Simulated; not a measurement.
# Bi4Sm2Au2, PBE: a self-consistent calculation at fixed positions

Program: an electronic-structure code (development build), plane waves with its own PAW datasets. The cell matches entry 1561802 of the Crystallography Open Database, at 0.988 times its volume per atom.

## Input

Lengths are in Å, energies in eV and positions fractional. Keys for the starting density, mixing and convergence are left out.

```yaml
crystal:
  lattice:
    - [4.57971365, 0.0, 0.0]
    - [0.0, 4.57971365, 0.0]
    - [0.0, 0.0, 9.70612502]
  atoms:
    - { symbol: Bi, position: [0.25, 0.25, 0.8153] }
    - { symbol: Bi, position: [0.75, 0.75, 0.1847] }
    - { symbol: Sm, position: [0.75, 0.75, 0.7635] }
    - { symbol: Sm, position: [0.25, 0.25, 0.2365] }
    - { symbol: Bi, position: [0.75, 0.25, 0.5] }
    - { symbol: Bi, position: [0.25, 0.75, 0.5] }
    - { symbol: Au, position: [0.75, 0.25, 0.0] }
    - { symbol: Au, position: [0.25, 0.75, 0.0] }
kpoints:
  mp_grid: { grid: [4, 4, 2], shift: [0.0, 0.0, 0.5] }
magnetization:
  spin_polarized: true
scf:
  occupations: { method: fermi_dirac }
hamiltonian:
  pseudopotentials: { kind: paw }
  xc: pbe
basis:
  ecutwfc: 420
```

## Result

- Free energy: -92378.2397 eV per cell, -11547.2800 eV per atom (its zero depends on the PAW datasets)
- Energy extrapolated to zero smearing: -92378.0092 eV per cell
- Valence electrons: 130
- k-points at the start of the run: 16 (the crystal's symmetry wasn't imposed)
- Spin: collinear
- Total spin moment of the cell: about 0.0 μB

Electrons near each atom are the smooth valence density's integral over a sphere (radii in Å: Bi 1.40, Sm 1.40, Au 1.40). The spheres may overlap, only waves up to 11 Å⁻¹ are summed, and the values aren't ionic charges. The spin moments are the program's own, from other spheres that don't overlap.

| Atom | Electrons | Spin moment, μB |
|---|---|---|
| Bi 1 | 12.95 | 0.03 |
| Bi 2 | 12.95 | -0.03 |
| Sm 3 | 13.78 | -5.61 |
| Sm 4 | 13.78 | 5.61 |
| Bi 5 | 12.88 | 0.00 |
| Bi 6 | 12.88 | 0.00 |
| Au 7 | 17.91 | 0.00 |
| Au 8 | 17.91 | 0.00 |

Long-wave Fourier components of the smooth valence density, as its integral over the cell times exp(-iG·r), in electrons:

| h k l | d, Å | Re | Im |
|---|---|---|---|
| 0 0 1 | 9.706 | 21.9 | 0.00 |
| 0 0 2 | 4.853 | 14.4 | 0.00 |
| 0 1 1 | 4.142 | -3.21 | 0.00 |
| 0 1 -1 | 4.142 | 3.21 | 0.00 |
| 1 0 1 | 4.142 | -3.21 | 0.00 |
| 1 0 -1 | 4.142 | 3.21 | 0.00 |
| 0 1 2 | 3.331 | 9.57 | 0.00 |
| 0 1 -2 | 3.331 | -9.57 | 0.00 |
| 1 0 2 | 3.331 | 9.57 | 0.00 |
| 1 0 -2 | 3.331 | -9.57 | 0.00 |
| 1 1 0 | 3.238 | 6.41 | 0.00 |
| 1 -1 0 | 3.238 | -6.41 | 0.00 |
| 0 0 3 | 3.235 | -12.9 | 0.00 |
| 1 1 1 | 3.072 | -0.21 | 0.00 |

This state isn't known to be the ground state. An open f shell has many self-consistent states, and a run often ends in a higher one.
